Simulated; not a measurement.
# CaMn2O3, r2SCAN +U with spin-orbit coupling: a self-consistent calculation at fixed positions

Program: an electronic-structure code (development build), plane waves with its own PAW datasets. The cell is a known structure type with other elements put in, then strained and with its atoms displaced. It was generated, and needn't be a real material.

## Input

Lengths are in Å, energies in eV and positions fractional. Keys for the starting density, mixing and convergence are left out.

```yaml
crystal:
  lattice:
    - [0.037556, -0.059126, 3.375241]
    - [-0.095067, -4.128778, 0.072992]
    - [5.243463, 2.212835, -1.666138]
  atoms:
    - { symbol: Ca, position: [0.508842, 0.997449, 0.004778] }
    - { symbol: Mn, position: [0.216637, 0.681337, 0.372497], spin: 4.5, spin_axis: [0.88421, 0.37315, -0.28096] }
    - { symbol: Mn, position: [0.814505, 0.291616, 0.61086], spin: -4.5, spin_axis: [0.88421, 0.37315, -0.28096] }
    - { symbol: O, position: [0.208474, 0.186992, 0.40675] }
    - { symbol: O, position: [0.785786, 0.771317, 0.578816] }
    - { symbol: O, position: [0.037939, 0.490038, 0.00837] }
kpoints:
  mp_grid: { grid: [6, 5, 4], shift: [0.5, 0.0, 0.0] }
magnetization:
  noncollinear: true
  spin_orbit: true
scf:
  occupations: { method: gaussian, width: 0.2666 }
hamiltonian:
  pseudopotentials: { kind: paw_fr }
  xc: r2scan
  hubbard:
    projectors: all-electron-ortho-atomic
    sites: [{ species: Mn, l: d, u: 5.85, j: 0.91 }]
basis:
  ecutwfc: 500
```

## Result

- Free energy: -11335.0968 eV per cell, -1889.1828 eV per atom (its zero depends on the PAW datasets)
- Energy extrapolated to zero smearing: -11335.0968 eV per cell
- Valence electrons: 58
- k-points at the start of the run: 120
- Spin: spinor wavefunctions
- Total spin moment of the cell: about (0.0, 0.0, 0.0) μB

Electrons near each atom are the smooth valence density's integral over a sphere (radii in Å: Ca 1.40, Mn 1.40, O 0.95). The spheres may overlap, only waves up to 11 Å⁻¹ are summed, and the values aren't ionic charges. The spin moments are the program's own, under a smooth weight round each atom that overlaps its neighbours', so an atom can show some of a neighbour's spin and they needn't add up to the total.

| Atom | Electrons | Spin moment (x, y, z), μB |
|---|---|---|
| Ca 1 | 8.36 | 0.00, 0.00, 0.00 |
| Mn 2 | 14.99 | 3.71, 1.57, -1.18 |
| Mn 3 | 14.72 | -3.74, -1.58, 1.19 |
| O 4 | 5.84 | -0.09, -0.04, 0.03 |
| O 5 | 5.83 | 0.11, 0.04, -0.03 |
| O 6 | 5.74 | 0.11, 0.05, -0.04 |

Eigenvalues of the Hubbard occupation matrices (spin and orbital together):

- Mn 2 3d: 0.04 0.04 0.07 0.08 0.11 0.98 0.98 0.99 0.99 0.99
- Mn 3 3d: 0.04 0.04 0.06 0.07 0.10 0.98 0.99 0.99 0.99 1.00

Long-wave Fourier components of the smooth valence density, as its integral over the cell times exp(-iG·r), in electrons:

| h k l | d, Å | Re | Im |
|---|---|---|---|
| 0 0 1 | 5.210 | -15.1 | -1.96 |
| 0 1 -1 | 3.897 | -4.85 | -0.37 |
| 0 1 0 | 3.775 | -3.74 | -0.53 |
| 1 0 0 | 3.231 | 7.61 | -1.42 |
| 1 0 -1 | 3.187 | 10.7 | -2.18 |
| 0 1 -2 | 2.719 | 12.4 | -0.92 |
| 1 1 -1 | 2.658 | -19.9 | 2.68 |
| 0 0 2 | 2.605 | 14.3 | -0.23 |
| 0 1 1 | 2.598 | 11.6 | 1.14 |
| 1 -1 0 | 2.566 | -19.0 | 4.05 |
| 1 0 1 | 2.449 | -22.2 | -0.34 |
| 1 0 -2 | 2.392 | -22.7 | 3.20 |
| 1 1 -2 | 2.379 | -2.88 | -1.58 |
| 1 1 0 | 2.357 | -0.61 | -0.33 |

This state isn't known to be the ground state.
